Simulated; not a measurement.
# AlCrO4, PBE +U with spin-orbit coupling: a self-consistent calculation at fixed positions

Program: an electronic-structure code (development build), plane waves with its own PAW datasets. The cell is a known structure type with other elements put in, then strained and with its atoms displaced. It was generated, and needn't be a real material.

## Input

Lengths are in Å, energies in eV and positions fractional. Keys for the starting density, mixing and convergence are left out.

```yaml
crystal:
  lattice:
    - [-2.482064, 2.288963, 3.148263]
    - [2.232717, -2.470433, 3.098173]
    - [2.585069, 2.573437, -3.282179]
  atoms:
    - { symbol: Al, position: [0.076421, 0.962004, 0.016547] }
    - { symbol: Cr, position: [0.215918, 0.775049, 0.474757], spin: 3, spin_axis: [0.52682, 0.52445, -0.66889] }
    - { symbol: O, position: [0.416083, 0.360791, 0.52963] }
    - { symbol: O, position: [0.647494, 0.137188, 0.040248] }
    - { symbol: O, position: [0.801797, 0.883093, 0.455894] }
    - { symbol: O, position: [0.136697, 0.570286, 0.963653] }
kpoints:
  mp_grid: { grid: [5, 5, 5], shift: [0.0, 0.5, 0.5] }
magnetization:
  noncollinear: true
  spin_orbit: true
scf:
  occupations: { method: fermi_dirac }
hamiltonian:
  pseudopotentials: { kind: paw_fr }
  xc: pbe
  hubbard:
    projectors: all-electron-ortho-atomic
    sites: [{ species: Cr, l: d, u_eff: 4.49 }]
basis:
  ecutwfc: 420
```

## Result

- Free energy: -6177.8868 eV per cell, -1029.6478 eV per atom (its zero depends on the PAW datasets)
- Energy extrapolated to zero smearing: -6177.8475 eV per cell
- Valence electrons: 41
- k-points at the start of the run: 125
- Spin: spinor wavefunctions
- Total spin moment of the cell: about (-0.2, 0.5, -0.8) μB

Electrons near each atom are the smooth valence density's integral over a sphere (radii in Å: Al 1.40, Cr 1.40, O 0.95). The spheres may overlap, only waves up to 11 Å⁻¹ are summed, and the values aren't ionic charges. The spin moments are the program's own, under a smooth weight round each atom that overlaps its neighbours', so an atom can show some of a neighbour's spin and they needn't add up to the total.

| Atom | Electrons | Spin moment (x, y, z), μB |
|---|---|---|
| Al 1 | 2.94 | 0.01, -0.01, 0.02 |
| Cr 2 | 13.26 | -0.69, 1.37, -2.43 |
| O 3 | 5.49 | 0.10, -0.20, 0.36 |
| O 4 | 5.42 | 0.12, -0.25, 0.44 |
| O 5 | 5.40 | 0.14, -0.28, 0.49 |
| O 6 | 5.59 | 0.07, -0.14, 0.26 |

Eigenvalues of the Hubbard occupation matrices (spin and orbital together):

- Cr 2 3d: 0.06 0.06 0.10 0.12 0.17 0.47 0.69 0.76 0.94 0.97

Long-wave Fourier components of the smooth valence density, as its integral over the cell times exp(-iG·r), in electrons:

| h k l | d, Å | Re | Im |
|---|---|---|---|
| 1 0 -1 | 3.952 | -0.32 | 8.11 |
| 0 1 -1 | 3.932 | -4.34 | -7.19 |
| 1 0 0 | 3.731 | 0.47 | -8.19 |
| 0 1 0 | 3.670 | 1.51 | 8.20 |
| 0 0 1 | 3.483 | -9.19 | -2.21 |
| 1 -1 0 | 3.349 | -9.21 | -1.13 |
| 1 1 -1 | 3.113 | -8.56 | 0.99 |
| 1 1 -2 | 2.438 | 7.25 | 12.7 |
| 1 -1 1 | 2.427 | -6.21 | 5.08 |
| 1 -1 -1 | 2.402 | -6.00 | 2.97 |
| 2 0 -1 | 2.298 | 6.94 | -11.0 |
| 0 2 -1 | 2.262 | 8.49 | -16.4 |
| 1 1 0 | 2.220 | 6.45 | 13.5 |
| 0 1 -2 | 2.132 | 6.16 | 5.36 |

This state isn't known to be the ground state.
